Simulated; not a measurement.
# Tl2Nd2Rh2, PBE: a self-consistent calculation at fixed positions

Program: an electronic-structure code (development build), plane waves with its own PAW datasets. The cell is a known structure type with other elements put in, then strained and with its atoms displaced. It was generated, and needn't be a real material.

## Input

Lengths are in Å, energies in eV and positions fractional. Keys for the starting density, mixing and convergence are left out.

```yaml
crystal:
  lattice:
    - [4.470266, -0.064816, 0.056328]
    - [-0.064816, 4.399455, 0.023371]
    - [0.092316, 0.038303, 7.362322]
  atoms:
    - { symbol: Tl, position: [0.973994, 0.503621, 0.829825] }
    - { symbol: Tl, position: [0.504818, 0.054917, 0.230925] }
    - { symbol: Nd, position: [0.061584, 0.513026, 0.289378] }
    - { symbol: Nd, position: [0.522602, 0.005275, 0.704162] }
    - { symbol: Rh, position: [0.94525, 0.984933, 0.020042] }
    - { symbol: Rh, position: [0.547491, 0.516279, 0.976108] }
kpoints:
  mp_grid: { grid: [4, 4, 3], shift: [0.0, 0.5, 0.5] }
magnetization:
  spin_polarized: false
scf:
  occupations: { method: fermi_dirac }
  lower_state_search: "off"
hamiltonian:
  pseudopotentials: { kind: paw }
  xc: pbe
basis:
  ecutwfc: 420
```

## Result

- Free energy: -50351.7397 eV per cell, -8391.9566 eV per atom (its zero depends on the PAW datasets)
- Energy extrapolated to zero smearing: -50351.0784 eV per cell
- Valence electrons: 88
- k-points at the start of the run: 24
- Spin: not polarised

Electrons near each atom are the smooth valence density's integral over a sphere (radii in Å: Tl 1.40, Nd 1.40, Rh 1.40). The spheres may overlap, only waves up to 11 Å⁻¹ are summed, and the values aren't ionic charges.

| Atom | Electrons |
|---|---|
| Tl 1 | 11.98 |
| Tl 2 | 11.61 |
| Nd 3 | 11.58 |
| Nd 4 | 11.54 |
| Rh 5 | 16.47 |
| Rh 6 | 16.69 |

Long-wave Fourier components of the smooth valence density, as its integral over the cell times exp(-iG·r), in electrons:

| h k l | d, Å | Re | Im |
|---|---|---|---|
| 0 0 1 | 7.360 | 31.7 | -1.11 |
| 1 0 0 | 4.468 | -0.96 | 8.24 |
| 0 1 0 | 4.398 | -0.50 | 0.12 |
| 1 0 1 | 3.863 | -1.92 | 6.19 |
| 0 1 1 | 3.794 | -5.61 | -0.73 |
| 1 0 -1 | 3.777 | 8.58 | 11.9 |
| 0 1 -1 | 3.757 | -1.25 | 5.05 |
| 0 0 2 | 3.680 | -2.95 | 5.14 |
| 1 -1 0 | 3.181 | -5.85 | -0.22 |
| 1 1 0 | 3.089 | -6.30 | 6.21 |
| 1 -1 1 | 2.931 | 20.5 | -0.34 |
| 1 -1 -1 | 2.910 | 18.8 | -1.53 |
| 1 0 2 | 2.877 | 3.64 | 14.4 |
| 1 1 1 | 2.874 | 24.0 | -0.63 |

This state isn't known to be the ground state.
